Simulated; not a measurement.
# Br8Ag8, PBE: a self-consistent calculation at fixed positions

Program: an electronic-structure code (development build), plane waves with its own PAW datasets. The cell is a slab in vacuum. It was generated, and needn't be a real material.

## Input

Lengths are in Å, energies in eV and positions fractional. Keys for the starting density, mixing and convergence are left out.

```yaml
crystal:
  lattice:
    - [4.105052, 0.0, 0.0]
    - [2.077868, -3.588667, 0.0]
    - [0.0, 0.0, 40.14343661]
  atoms:
    - { symbol: Br, position: [0.863179, 0.650054, 0.22912029] }
    - { symbol: Br, position: [0.176137, 0.125596, 0.31355033] }
    - { symbol: Br, position: [0.493268, 0.377098, 0.39561514] }
    - { symbol: Br, position: [0.825208, 0.789967, 0.48109354] }
    - { symbol: Br, position: [0.031385, 0.237962, 0.56442391] }
    - { symbol: Br, position: [0.452838, 0.431465, 0.64085954] }
    - { symbol: Br, position: [0.885467, 0.779802, 0.72113204] }
    - { symbol: Br, position: [0.125512, 0.192776, 0.81046442] }
    - { symbol: Ag, position: [0.108877, 0.152022, 0.18953558] }
    - { symbol: Ag, position: [0.3443, 0.406161, 0.27412724] }
    - { symbol: Ag, position: [0.805165, 0.755032, 0.36047529] }
    - { symbol: Ag, position: [0.005702, 0.191926, 0.45093898] }
    - { symbol: Ag, position: [0.43298, 0.498584, 0.52051492] }
    - { symbol: Ag, position: [0.819228, 0.859505, 0.60405565] }
    - { symbol: Ag, position: [0.092671, 0.16889, 0.68432131] }
    - { symbol: Ag, position: [0.40085, 0.65323, 0.77149881] }
kpoints:
  mp_grid: { grid: [5, 5, 1], shift: [0.0, 0.5, 0.0] }
magnetization:
  spin_polarized: false
scf:
  occupations: { method: fermi_dirac }
hamiltonian:
  pseudopotentials: { kind: paw }
  xc: pbe
basis:
  ecutwfc: 420
efield:
  axis: 3
  dipole_correction: true
```

## Result

- Free energy: -82991.6966 eV per cell, -5186.9810 eV per atom (its zero depends on the PAW datasets)
- Energy extrapolated to zero smearing: -82991.6308 eV per cell
- Valence electrons: 208
- k-points at the start of the run: 13
- Spin: not polarised

Electrons near each atom are the smooth valence density's integral over a sphere (radii in Å: Br 1.40, Ag 1.40). The spheres may overlap, only waves up to 11 Å⁻¹ are summed, and the values aren't ionic charges.

| Atom | Electrons |
|---|---|
| Br 1 | 6.20 |
| Br 2 | 6.24 |
| Br 3 | 6.08 |
| Br 4 | 6.23 |
| Br 5 | 6.09 |
| Br 6 | 6.13 |
| Br 7 | 6.10 |
| Br 8 | 6.00 |
| Ag 9 | 17.92 |
| Ag 10 | 18.15 |
| Ag 11 | 17.89 |
| Ag 12 | 18.02 |
| Ag 13 | 17.89 |
| Ag 14 | 17.99 |
| Ag 15 | 17.93 |
| Ag 16 | 17.87 |

Long-wave Fourier components of the smooth valence density, as its integral over the cell times exp(-iG·r), in electrons:

| h k l | d, Å | Re | Im |
|---|---|---|---|
| 0 0 1 | 40.143 | -88.6 | -3.49 |
| 0 0 2 | 20.072 | -38.5 | -7.69 |
| 0 0 3 | 13.381 | -2.60 | 2.59 |
| 0 0 4 | 10.036 | 23.5 | 5.91 |
| 0 0 5 | 8.029 | 13.3 | 2.26 |
| 0 0 6 | 6.691 | 7.10 | 3.99 |
| 0 0 7 | 5.735 | -21.0 | -11.2 |
| 0 0 8 | 5.018 | -6.06 | -3.42 |
| 0 0 9 | 4.460 | -3.47 | -11.0 |
| 0 0 10 | 4.014 | 13.6 | 34.9 |
| 0 0 11 | 3.649 | 15.6 | 15.7 |
| 0 1 0 | 3.589 | -6.84 | -12.2 |
| 0 1 1 | 3.574 | -11.8 | 5.65 |
| 0 1 -1 | 3.574 | 21.6 | -4.02 |

This state isn't known to be the ground state.
